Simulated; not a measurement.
# FeSc3C4MgK2H4, a composed functional: a self-consistent calculation at fixed positions

Program: an electronic-structure code (development build), plane waves with its own PAW datasets. The cell is a stack of two films. It was generated, and needn't be a real material.

## Input

Lengths are in Å, energies in eV and positions fractional. Keys for the starting density, mixing and convergence are left out.

```yaml
crystal:
  lattice:
    - [4.447259, 0.116553, -0.000157]
    - [0.102529, 3.703588, -0.044226]
    - [-0.000506, -0.162235, 13.932943]
  atoms:
    - { symbol: Fe, position: [0.543834, 0.673397, 0.364198] }
    - { symbol: Sc, position: [0.089777, 0.159452, 0.369161] }
    - { symbol: Sc, position: [0.079424, 0.717923, 0.101684] }
    - { symbol: Sc, position: [0.607277, 0.206598, 0.22435] }
    - { symbol: C, position: [0.914418, 0.693011, 0.275853] }
    - { symbol: C, position: [0.288634, 0.718973, 0.261953] }
    - { symbol: C, position: [0.794679, 0.221225, 0.051737] }
    - { symbol: C, position: [0.469497, 0.165414, 0.072918] }
    - { symbol: Mg, position: [0.574957, 0.012975, 0.89615] }
    - { symbol: K, position: [0.574407, 0.004131, 0.521512] }
    - { symbol: K, position: [0.128411, 0.417922, 0.732437] }
    - { symbol: H, position: [0.589599, 0.988285, 0.743779] }
    - { symbol: H, position: [0.094582, 0.492804, 0.529245] }
    - { symbol: H, position: [0.123067, 0.997656, 0.891591] }
    - { symbol: H, position: [0.58999, 0.496316, 0.895083] }
kpoints:
  mp_grid: { grid: [4, 5, 2], shift: [0.5, 0.5, 0.5] }
magnetization:
  spin_polarized: false
scf:
  occupations: { method: fermi_dirac }
  lower_state_search: "off"
hamiltonian:
  pseudopotentials: { kind: paw }
  xc: { exchange: { pbe: 0.44, b88: 0.56 }, correlation: pbe }
basis:
  ecutwfc: 420
```

## Result

- Free energy: -16972.0726 eV per cell, -1131.4715 eV per atom (its zero depends on the PAW datasets)
- Energy extrapolated to zero smearing: -16971.9404 eV per cell
- Valence electrons: 97
- k-points at the start of the run: 20
- Spin: not polarised

Electrons near each atom are the smooth valence density's integral over a sphere (radii in Å: Fe 1.40, Sc 1.40, C 1.06, Mg 1.40, K 1.40, H 0.66). The spheres may overlap, only waves up to 11 Å⁻¹ are summed, and the values aren't ionic charges.

| Atom | Electrons |
|---|---|
| Fe 1 | 16.25 |
| Sc 2 | 9.72 |
| Sc 3 | 9.52 |
| Sc 4 | 9.88 |
| C 5 | 3.80 |
| C 6 | 3.91 |
| C 7 | 3.79 |
| C 8 | 3.79 |
| Mg 9 | 8.98 |
| K 10 | 7.98 |
| K 11 | 7.84 |
| H 12 | 0.62 |
| H 13 | 0.58 |
| H 14 | 0.61 |
| H 15 | 0.69 |

Long-wave Fourier components of the smooth valence density, as its integral over the cell times exp(-iG·r), in electrons:

| h k l | d, Å | Re | Im |
|---|---|---|---|
| 0 0 1 | 13.930 | -2.24 | -29.1 |
| 0 0 2 | 6.965 | -8.54 | 15.5 |
| 0 0 3 | 4.643 | 7.35 | -7.85 |
| 1 0 0 | 4.442 | -14.6 | 3.28 |
| 1 0 1 | 4.233 | 8.19 | 5.97 |
| 1 0 -1 | 4.231 | 1.73 | -3.16 |
| 1 0 2 | 3.747 | -7.41 | -10.2 |
| 1 0 -2 | 3.744 | 0.24 | 18.7 |
| 0 1 0 | 3.699 | 7.41 | 1.55 |
| 0 1 -1 | 3.596 | -3.88 | -6.19 |
| 0 1 1 | 3.554 | 11.6 | -1.74 |
| 0 0 4 | 3.482 | -11.1 | -8.04 |
| 0 1 -2 | 3.299 | 16.0 | -2.90 |
| 0 1 2 | 3.235 | 5.83 | 5.03 |

This state isn't known to be the ground state.
